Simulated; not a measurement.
# K2F6RhNa, r2SCAN: a self-consistent calculation at fixed positions

Program: an electronic-structure code (development build), plane waves with its own PAW datasets. The cell is strained, with displaced atoms. It was generated, and needn't be a real material.

## Input

Lengths are in Å, energies in eV and positions fractional. Keys for the starting density, mixing and convergence are left out.

```yaml
crystal:
  lattice:
    - [0.139061, 4.099471, 4.26566]
    - [4.280443, 0.070083, 4.334639]
    - [4.276494, 4.1645, 0.074032]
  atoms:
    - { symbol: K, position: [0.242434, 0.256207, 0.255276] }
    - { symbol: K, position: [0.74485, 0.75143, 0.762881] }
    - { symbol: F, position: [0.758164, 0.243684, 0.232308] }
    - { symbol: F, position: [0.241758, 0.768467, 0.234065] }
    - { symbol: F, position: [0.243397, 0.755592, 0.763409] }
    - { symbol: F, position: [0.756502, 0.249669, 0.754953] }
    - { symbol: F, position: [0.235624, 0.240322, 0.761428] }
    - { symbol: F, position: [0.769485, 0.757467, 0.24328] }
    - { symbol: Rh, position: [0.992102, 0.003305, 0.00192] }
    - { symbol: Na, position: [0.493445, 0.511478, 0.49908] }
kpoints:
  mp_grid: { grid: [4, 4, 4], shift: [0.0, 0.5, 0.0] }
magnetization:
  spin_polarized: false
scf:
  occupations: { method: fermi_dirac, width: 0.1094 }
  lower_state_search: "off"
hamiltonian:
  pseudopotentials: { kind: paw }
  xc: r2scan
basis:
  ecutwfc: 500
```

## Result

- Free energy: -15856.3159 eV per cell, -1585.6316 eV per atom (its zero depends on the PAW datasets)
- Energy extrapolated to zero smearing: -15856.3158 eV per cell
- Valence electrons: 86
- k-points at the start of the run: 32
- Spin: not polarised

Electrons near each atom are the smooth valence density's integral over a sphere (radii in Å: K 1.40, F 0.96, Rh 1.40, Na 1.40). The spheres may overlap, only waves up to 11 Å⁻¹ are summed, and the values aren't ionic charges.

| Atom | Electrons |
|---|---|
| K 1 | 7.81 |
| K 2 | 7.81 |
| F 3 | 6.73 |
| F 4 | 6.75 |
| F 5 | 6.72 |
| F 6 | 6.74 |
| F 7 | 6.72 |
| F 8 | 6.73 |
| Rh 9 | 16.49 |
| Na 10 | 8.63 |

Long-wave Fourier components of the smooth valence density, as its integral over the cell times exp(-iG·r), in electrons:

| h k l | d, Å | Re | Im |
|---|---|---|---|
| 1 1 1 | 4.944 | 9.01 | 0.41 |
| 0 0 1 | 4.833 | 9.15 | -0.16 |
| 0 1 0 | 4.832 | 7.73 | 0.24 |
| 1 0 0 | 4.731 | 8.55 | 0.32 |
| 1 1 0 | 4.261 | 20.4 | -0.63 |
| 0 1 1 | 4.205 | 20.3 | -0.46 |
| 1 0 1 | 4.095 | 20.1 | 0.27 |
| 1 2 1 | 3.045 | 16.6 | -2.14 |
| 1 1 2 | 2.983 | 16.3 | -1.94 |
| 2 1 1 | 2.953 | 16.2 | 1.41 |
| 0 1 -1 | 2.952 | 16.1 | 0.36 |
| 1 0 -1 | 2.944 | 16.1 | 1.73 |
| 1 -1 0 | 2.888 | 15.7 | 1.25 |
| 2 2 1 | 2.589 | 1.64 | 0.84 |

This state isn't known to be the ground state.
